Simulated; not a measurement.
# Ta2O5, r2SCAN: a self-consistent calculation at fixed positions

Program: an electronic-structure code (development build), plane waves with its own PAW datasets. The cell is strained, with displaced atoms. It was generated, and needn't be a real material.

## Input

Lengths are in Å, energies in eV and positions fractional. Keys for the starting density, mixing and convergence are left out.

```yaml
crystal:
  lattice:
    - [2.71125947, 2.40866426, 0.05229451]
    - [2.69345409, -2.38886543, -0.05077489]
    - [1.88941198, -0.11503745, -5.8372707]
  atoms:
    - { symbol: Ta, position: [0.21779005, 0.21256806, 0.72912783] }
    - { symbol: Ta, position: [0.78219586, 0.78070371, 0.2728802] }
    - { symbol: O, position: [0.38235074, 0.00983057, 0.06216219] }
    - { symbol: O, position: [0.97695579, 0.65530879, 0.94079843] }
    - { symbol: O, position: [0.7707793, 0.40900014, 0.67447657] }
    - { symbol: O, position: [0.59694157, 0.23412035, 0.33362674] }
    - { symbol: O, position: [0.19169965, 0.80342247, 0.49851004] }
kpoints:
  mp_grid: { grid: [5, 5, 3], shift: [0.5, 0.5, 0.0] }
magnetization:
  spin_polarized: false
scf:
  occupations: { method: fermi_dirac }
  lower_state_search: "off"
hamiltonian:
  pseudopotentials: { kind: paw }
  xc: r2scan
basis:
  ecutwfc: 500
```

## Result

- Free energy: -22734.0961 eV per cell, -3247.7280 eV per atom (its zero depends on the PAW datasets)
- Energy extrapolated to zero smearing: -22734.0953 eV per cell
- Valence electrons: 56
- k-points at the start of the run: 38
- Spin: not polarised

Electrons near each atom are the smooth valence density's integral over a sphere (radii in Å: Ta 1.40, O 0.95). The spheres may overlap, only waves up to 11 Å⁻¹ are summed, and the values aren't ionic charges.

| Atom | Electrons |
|---|---|
| Ta 1 | 11.47 |
| Ta 2 | 11.47 |
| O 3 | 5.70 |
| O 4 | 5.68 |
| O 5 | 5.93 |
| O 6 | 5.91 |
| O 7 | 5.75 |

Long-wave Fourier components of the smooth valence density, as its integral over the cell times exp(-iG·r), in electrons:

| h k l | d, Å | Re | Im |
|---|---|---|---|
| 0 0 1 | 5.834 | -3.25 | -0.01 |
| 1 0 0 | 3.542 | 2.58 | 0.50 |
| 0 1 0 | 3.472 | 3.25 | 0.95 |
| 0 1 1 | 3.356 | 11.9 | -4.15 |
| 1 0 1 | 3.304 | 10.9 | 5.53 |
| 0 0 2 | 2.917 | -5.75 | 0.35 |
| 1 0 -1 | 2.811 | -7.84 | -7.83 |
| 0 1 -1 | 2.712 | -6.72 | 7.97 |
| 1 1 1 | 2.676 | -1.47 | 0.32 |
| 1 1 0 | 2.571 | -7.67 | 0.26 |
| 0 1 2 | 2.554 | -1.58 | 8.26 |
| 1 0 2 | 2.483 | -2.24 | -7.13 |
| 1 -1 0 | 2.397 | -2.51 | -14.5 |
| 1 1 2 | 2.314 | -3.86 | 1.59 |

This state isn't known to be the ground state.
